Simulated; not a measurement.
# Si2Os2La, r2SCAN: a self-consistent calculation at fixed positions

Program: an electronic-structure code (development build), plane waves with its own PAW datasets. The cell is a known structure type with other elements put in, then strained and with its atoms displaced. It was generated, and needn't be a real material.

## Input

Lengths are in Å, energies in eV and positions fractional. Keys for the starting density, mixing and convergence are left out.

```yaml
crystal:
  lattice:
    - [0.042278, 4.219492, 0.034198]
    - [4.346598, 0.042278, 0.015734]
    - [2.175772, 2.090316, -5.016294]
  atoms:
    - { symbol: Si, position: [0.334579, 0.394437, 0.272275] }
    - { symbol: Si, position: [0.611138, 0.580434, 0.747658] }
    - { symbol: Os, position: [0.729567, 0.254187, 0.50384], spin: 2.0 }
    - { symbol: Os, position: [0.255576, 0.831631, 0.479989], spin: 2.0 }
    - { symbol: La, position: [0.949504, 0.094921, 0.992735] }
kpoints:
  mp_grid: { grid: [5, 5, 4], shift: [0.5, 0.0, 0.0] }
magnetization:
  spin_polarized: true
scf:
  occupations: { method: fermi_dirac, width: 0.0346 }
hamiltonian:
  pseudopotentials: { kind: paw }
  xc: r2scan
basis:
  ecutwfc: 500
```

## Result

- Free energy: -30340.3067 eV per cell, -6068.0613 eV per atom (its zero depends on the PAW datasets)
- Energy extrapolated to zero smearing: -30340.3010 eV per cell
- Valence electrons: 51
- k-points at the start of the run: 51
- Spin: collinear, with every site's spin moment under 0.01 μB

Electrons near each atom are the smooth valence density's integral over a sphere (radii in Å: Si 1.40, Os 1.40, La 1.40). The spheres may overlap, only waves up to 11 Å⁻¹ are summed, and the values aren't ionic charges.

| Atom | Electrons |
|---|---|
| Si 1 | 4.02 |
| Si 2 | 3.82 |
| Os 3 | 15.09 |
| Os 4 | 15.03 |
| La 5 | 8.27 |

Long-wave Fourier components of the smooth valence density, as its integral over the cell times exp(-iG·r), in electrons:

| h k l | d, Å | Re | Im |
|---|---|---|---|
| 0 0 1 | 5.041 | -19.0 | -0.97 |
| 0 1 0 | 4.001 | 7.03 | -5.15 |
| 0 1 1 | 3.981 | -0.59 | -2.35 |
| 1 0 0 | 3.914 | 1.23 | 1.34 |
| 1 0 1 | 3.869 | 2.86 | 1.80 |
| 1 1 1 | 3.057 | -11.6 | 2.67 |
| 1 -1 0 | 2.998 | -12.6 | -2.34 |
| 0 1 -1 | 2.668 | -1.32 | -0.13 |
| 0 1 2 | 2.649 | 5.50 | -1.84 |
| 1 0 -1 | 2.649 | 6.60 | 1.09 |
| 1 1 0 | 2.633 | 17.6 | -4.17 |
| 1 0 2 | 2.608 | 4.80 | 1.40 |
| 1 1 2 | 2.595 | 17.7 | -2.50 |
| 1 -1 -1 | 2.584 | 16.2 | 6.20 |

This state isn't known to be the ground state.
